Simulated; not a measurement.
# Al4F2Dy4, PBE: a self-consistent calculation at fixed positions

Program: an electronic-structure code (development build), plane waves with its own PAW datasets. The cell is a known structure type with other elements put in, then strained and with its atoms displaced. It was generated, and needn't be a real material.

## Input

Lengths are in Å, energies in eV and positions fractional. Keys for the starting density, mixing and convergence are left out.

```yaml
crystal:
  lattice:
    - [3.655552, 0.091437, 0.036206]
    - [-1.74859, 3.264085, -0.061363]
    - [0.145798, -0.201155, 16.160573]
  atoms:
    - { symbol: Al, position: [0.653054, 0.267464, 0.004681] }
    - { symbol: Al, position: [0.339327, 0.699977, 0.504988] }
    - { symbol: Al, position: [0.666238, 0.378981, 0.488646] }
    - { symbol: Al, position: [0.24219, 0.658211, 0.997791] }
    - { symbol: F, position: [0.400698, 0.708592, 0.236643] }
    - { symbol: F, position: [0.696751, 0.344647, 0.751245] }
    - { symbol: Dy, position: [0.121018, 0.117742, 0.114798] }
    - { symbol: Dy, position: [0.998209, 0.040472, 0.611348] }
    - { symbol: Dy, position: [0.020648, 0.988555, 0.392958] }
    - { symbol: Dy, position: [0.978095, 0.95468, 0.879488] }
kpoints:
  mp_grid: { grid: [6, 5, 2], shift: [0.0, 0.0, 0.0] }
magnetization:
  spin_polarized: false
scf:
  occupations: { method: fermi_dirac, width: 0.1349 }
  lower_state_search: "off"
hamiltonian:
  pseudopotentials: { kind: paw }
  xc: pbe
basis:
  ecutwfc: 420
```

## Result

- Free energy: -46171.1976 eV per cell, -4617.1198 eV per atom (its zero depends on the PAW datasets)
- Energy extrapolated to zero smearing: -46169.0892 eV per cell
- Valence electrons: 106
- k-points at the start of the run: 32
- Spin: not polarised

Electrons near each atom are the smooth valence density's integral over a sphere (radii in Å: Al 1.40, F 0.96, Dy 1.40). The spheres may overlap, only waves up to 11 Å⁻¹ are summed, and the values aren't ionic charges.

| Atom | Electrons |
|---|---|
| Al 1 | 3.16 |
| Al 2 | 3.20 |
| Al 3 | 3.22 |
| Al 4 | 3.15 |
| F 5 | 6.62 |
| F 6 | 6.62 |
| Dy 7 | 18.13 |
| Dy 8 | 18.07 |
| Dy 9 | 18.19 |
| Dy 10 | 18.01 |

Long-wave Fourier components of the smooth valence density, as its integral over the cell times exp(-iG·r), in electrons:

| h k l | d, Å | Re | Im |
|---|---|---|---|
| 0 0 1 | 16.154 | -0.73 | 0.79 |
| 0 0 2 | 8.077 | 7.35 | -0.98 |
| 0 0 3 | 5.385 | -6.31 | -2.25 |
| 0 0 4 | 4.038 | -40.0 | 1.39 |
| 0 1 0 | 3.306 | 43.4 | -6.86 |
| 1 0 0 | 3.265 | 41.9 | -7.10 |
| 0 1 -1 | 3.256 | -7.82 | -2.79 |
| 0 0 5 | 3.231 | 5.50 | -3.62 |
| 0 1 1 | 3.222 | 1.03 | -1.57 |
| 1 0 1 | 3.204 | -20.7 | 1.07 |
| 1 0 -1 | 3.198 | 13.4 | -10.5 |
| 1 -1 0 | 3.132 | 44.2 | -0.89 |
| 1 -1 1 | 3.092 | 5.68 | -2.70 |
| 0 1 -2 | 3.088 | 26.0 | -5.19 |

This state isn't known to be the ground state.
